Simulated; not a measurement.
# Sn2LaRe2, PBE: a self-consistent calculation at fixed positions

Program: an electronic-structure code (development build), plane waves with its own PAW datasets. The cell is a known structure type with other elements put in, then strained and with its atoms displaced. It was generated, and needn't be a real material.

## Input

Lengths are in Å, energies in eV and positions fractional. Keys for the starting density, mixing and convergence are left out.

```yaml
crystal:
  lattice:
    - [0.010451, 4.598197, -0.009929]
    - [4.592113, 0.010451, 0.001263]
    - [2.299839, 2.315664, -5.266799]
  atoms:
    - { symbol: Sn, position: [0.396459, 0.397415, 0.228847] }
    - { symbol: Sn, position: [0.648044, 0.638238, 0.716313] }
    - { symbol: La, position: [0.043984, 0.978196, 0.981811] }
    - { symbol: Re, position: [0.721065, 0.245108, 0.490303] }
    - { symbol: Re, position: [0.212764, 0.738157, 0.514685] }
kpoints:
  mp_grid: { grid: [4, 4, 4], shift: [0.5, 0.5, 0.0] }
magnetization:
  spin_polarized: false
scf:
  occupations: { method: fermi_dirac }
  lower_state_search: "off"
hamiltonian:
  pseudopotentials: { kind: paw }
  xc: pbe
basis:
  ecutwfc: 420
```

## Result

- Free energy: -40032.2293 eV per cell, -8006.4459 eV per atom (its zero depends on the PAW datasets)
- Energy extrapolated to zero smearing: -40032.1530 eV per cell
- Valence electrons: 69
- k-points at the start of the run: 32
- Spin: not polarised

Electrons near each atom are the smooth valence density's integral over a sphere (radii in Å: Sn 1.40, La 1.40, Re 1.40). The spheres may overlap, only waves up to 11 Å⁻¹ are summed, and the values aren't ionic charges.

| Atom | Electrons |
|---|---|
| Sn 1 | 12.65 |
| Sn 2 | 12.91 |
| La 3 | 8.19 |
| Re 4 | 13.65 |
| Re 5 | 13.68 |

Long-wave Fourier components of the smooth valence density, as its integral over the cell times exp(-iG·r), in electrons:

| h k l | d, Å | Re | Im |
|---|---|---|---|
| 0 0 1 | 5.262 | -17.8 | 1.12 |
| 1 0 1 | 4.220 | -6.79 | -1.28 |
| 0 1 0 | 4.210 | -9.21 | 2.52 |
| 0 1 1 | 4.208 | -8.69 | 0.73 |
| 1 0 0 | 4.207 | -7.77 | 0.38 |
| 1 1 1 | 3.257 | 4.58 | -5.91 |
| 1 -1 0 | 3.242 | 3.91 | -5.14 |
| 1 0 2 | 2.795 | 12.9 | 1.83 |
| 0 1 -1 | 2.789 | 15.4 | -2.89 |
| 0 1 2 | 2.787 | 16.8 | 4.01 |
| 1 0 -1 | 2.783 | 12.4 | -5.13 |
| 1 1 2 | 2.773 | 16.4 | 3.59 |
| 1 1 0 | 2.766 | 18.2 | 3.34 |
| 1 -1 1 | 2.764 | 17.9 | 1.09 |

This state isn't known to be the ground state.
